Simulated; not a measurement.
# Al4Li9O, r2SCAN: a self-consistent calculation at fixed positions

Program: an electronic-structure code (development build), plane waves with its own PAW datasets. The cell is a crystal's, with a point defect. It was generated, and needn't be a real material.

## Input

Lengths are in Å, energies in eV and positions fractional. Keys for the starting density, mixing and convergence are left out.

```yaml
crystal:
  lattice:
    - [0.039405, 4.710549, 0.059498]
    - [9.316288, -2.27253, -0.176445]
    - [1.484305, -0.056722, -5.362159]
  atoms:
    - { symbol: Al, position: [0.902454, 0.709249, 0.190157] }
    - { symbol: Al, position: [0.153959, 0.276095, 0.773263] }
    - { symbol: Al, position: [0.412656, 0.782664, 0.959224] }
    - { symbol: Al, position: [0.599972, 0.229733, 0.037004] }
    - { symbol: Li, position: [0.948698, 0.96693, 0.012119] }
    - { symbol: Li, position: [0.917169, 0.823025, 0.612392] }
    - { symbol: Li, position: [0.090661, 0.185855, 0.351084] }
    - { symbol: Li, position: [0.244171, 0.456836, 0.166348] }
    - { symbol: Li, position: [0.760713, 0.548105, 0.862971] }
    - { symbol: Li, position: [0.333151, 0.613153, 0.548611] }
    - { symbol: Li, position: [0.657644, 0.395401, 0.486846] }
    - { symbol: Li, position: [0.485251, 0.896715, 0.34576] }
    - { symbol: Li, position: [0.550211, 0.083279, 0.684575] }
    - { symbol: O, position: [0.959581, 0.338697, 0.061313] }
kpoints:
  mp_grid: { grid: [4, 2, 4], shift: [0.0, 0.0, 0.0] }
magnetization:
  spin_polarized: false
scf:
  occupations: { method: gaussian, width: 0.0115 }
  lower_state_search: "off"
hamiltonian:
  pseudopotentials: { kind: paw }
  xc: r2scan
basis:
  ecutwfc: 500
```

## Result

- Free energy: -4578.4765 eV per cell, -327.0340 eV per atom (its zero depends on the PAW datasets)
- Energy extrapolated to zero smearing: -4578.4761 eV per cell
- Valence electrons: 45
- k-points at the start of the run: 20
- Spin: not polarised

Electrons near each atom are the smooth valence density's integral over a sphere (radii in Å: Al 1.40, Li 1.40, O 0.95). The spheres may overlap, only waves up to 11 Å⁻¹ are summed, and the values aren't ionic charges.

| Atom | Electrons |
|---|---|
| Al 1 | 2.00 |
| Al 2 | 2.00 |
| Al 3 | 1.95 |
| Al 4 | 2.45 |
| Li 5 | 2.77 |
| Li 6 | 2.61 |
| Li 7 | 2.80 |
| Li 8 | 3.33 |
| Li 9 | 2.62 |
| Li 10 | 2.58 |
| Li 11 | 2.61 |
| Li 12 | 2.63 |
| Li 13 | 2.64 |
| O 14 | 5.76 |

Long-wave Fourier components of the smooth valence density, as its integral over the cell times exp(-iG·r), in electrons:

| h k l | d, Å | Re | Im |
|---|---|---|---|
| 0 1 0 | 8.957 | -3.25 | -4.00 |
| 0 0 1 | 5.337 | 4.42 | -2.05 |
| 0 1 1 | 5.288 | -4.00 | -2.70 |
| 1 0 0 | 4.581 | 4.17 | 2.04 |
| 1 -1 0 | 4.528 | -1.94 | 4.29 |
| 0 2 0 | 4.478 | -2.14 | 5.89 |
| 0 1 -1 | 4.104 | 0.00 | -4.99 |
| 0 2 1 | 4.037 | 4.01 | 5.28 |
| 1 1 0 | 3.741 | -1.63 | -3.24 |
| 1 -2 0 | 3.656 | -1.61 | -3.77 |
| 1 -1 -1 | 3.629 | -6.66 | 1.97 |
| 1 0 1 | 3.559 | 4.08 | -0.86 |
| 1 0 -1 | 3.398 | 9.94 | 4.60 |
| 1 -2 -1 | 3.330 | -1.39 | -4.80 |

This state isn't known to be the ground state.
